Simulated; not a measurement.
# Ba2Y2Ag2Te6, PBE: a self-consistent calculation at fixed positions

Program: an electronic-structure code (development build), plane waves with its own PAW datasets. The cell is strained, with displaced atoms. It was generated, and needn't be a real material.

## Input

Lengths are in Å, energies in eV and positions fractional. Keys for the starting density, mixing and convergence are left out.

```yaml
crystal:
  lattice:
    - [4.443548, -0.006436, 0.007658]
    - [2.232452, -7.392145, 0.023391]
    - [-0.019388, 0.029855, -11.364102]
  atoms:
    - { symbol: Ba, position: [0.794733, 0.477922, 0.752318] }
    - { symbol: Ba, position: [0.231054, 0.514874, 0.251689] }
    - { symbol: "Y", position: [0.008495, 0.997486, 0.994059] }
    - { symbol: "Y", position: [0.001655, 0.015435, 0.502203] }
    - { symbol: Ag, position: [0.479587, 0.061744, 0.745132] }
    - { symbol: Ag, position: [0.517071, 0.953292, 0.23947] }
    - { symbol: Te, position: [0.367948, 0.288676, 0.949925] }
    - { symbol: Te, position: [0.640772, 0.725954, 0.447839] }
    - { symbol: Te, position: [0.633301, 0.725537, 0.042617] }
    - { symbol: Te, position: [0.346796, 0.285655, 0.549349] }
    - { symbol: Te, position: [0.070143, 0.837381, 0.748672] }
    - { symbol: Te, position: [0.892632, 0.177297, 0.245367] }
kpoints:
  mp_grid: { grid: [4, 3, 2], shift: [0.0, 0.5, 0.5] }
magnetization:
  spin_polarized: false
scf:
  occupations: { method: fermi_dirac }
  lower_state_search: "off"
hamiltonian:
  pseudopotentials: { kind: paw }
  xc: pbe
basis:
  ecutwfc: 420
```

## Result

- Free energy: -76672.2456 eV per cell, -6389.3538 eV per atom (its zero depends on the PAW datasets)
- Energy extrapolated to zero smearing: -76672.2441 eV per cell
- Valence electrons: 176
- k-points at the start of the run: 12
- Spin: not polarised

Electrons near each atom are the smooth valence density's integral over a sphere (radii in Å: Ba 1.40, Y 1.40, Ag 1.40, Te 1.40). The spheres may overlap, only waves up to 11 Å⁻¹ are summed, and the values aren't ionic charges.

| Atom | Electrons |
|---|---|
| Ba 1 | 7.36 |
| Ba 2 | 7.36 |
| Y 3 | 8.79 |
| Y 4 | 8.77 |
| Ag 5 | 18.11 |
| Ag 6 | 18.08 |
| Te 7 | 14.20 |
| Te 8 | 14.19 |
| Te 9 | 14.22 |
| Te 10 | 14.24 |
| Te 11 | 14.26 |
| Te 12 | 14.26 |

Long-wave Fourier components of the smooth valence density, as its integral over the cell times exp(-iG·r), in electrons:

| h k l | d, Å | Re | Im |
|---|---|---|---|
| 0 0 1 | 11.364 | 1.26 | 0.98 |
| 0 1 0 | 7.389 | 38.7 | -2.87 |
| 0 1 -1 | 6.210 | -4.75 | 0.95 |
| 0 1 1 | 6.180 | 5.57 | 1.67 |
| 0 0 2 | 5.682 | -13.0 | -2.02 |
| 0 1 -2 | 4.516 | -21.1 | 5.90 |
| 0 1 2 | 4.493 | -24.0 | -1.22 |
| 1 1 0 | 4.259 | -26.1 | 2.24 |
| 1 0 0 | 4.252 | -24.4 | 0.93 |
| 1 1 -1 | 3.994 | 19.9 | 1.14 |
| 1 0 -1 | 3.985 | -18.5 | -1.61 |
| 1 1 1 | 3.982 | -17.1 | -0.40 |
| 1 0 1 | 3.980 | 14.5 | 3.59 |
| 0 0 3 | 3.788 | -0.87 | 1.45 |

This state isn't known to be the ground state.
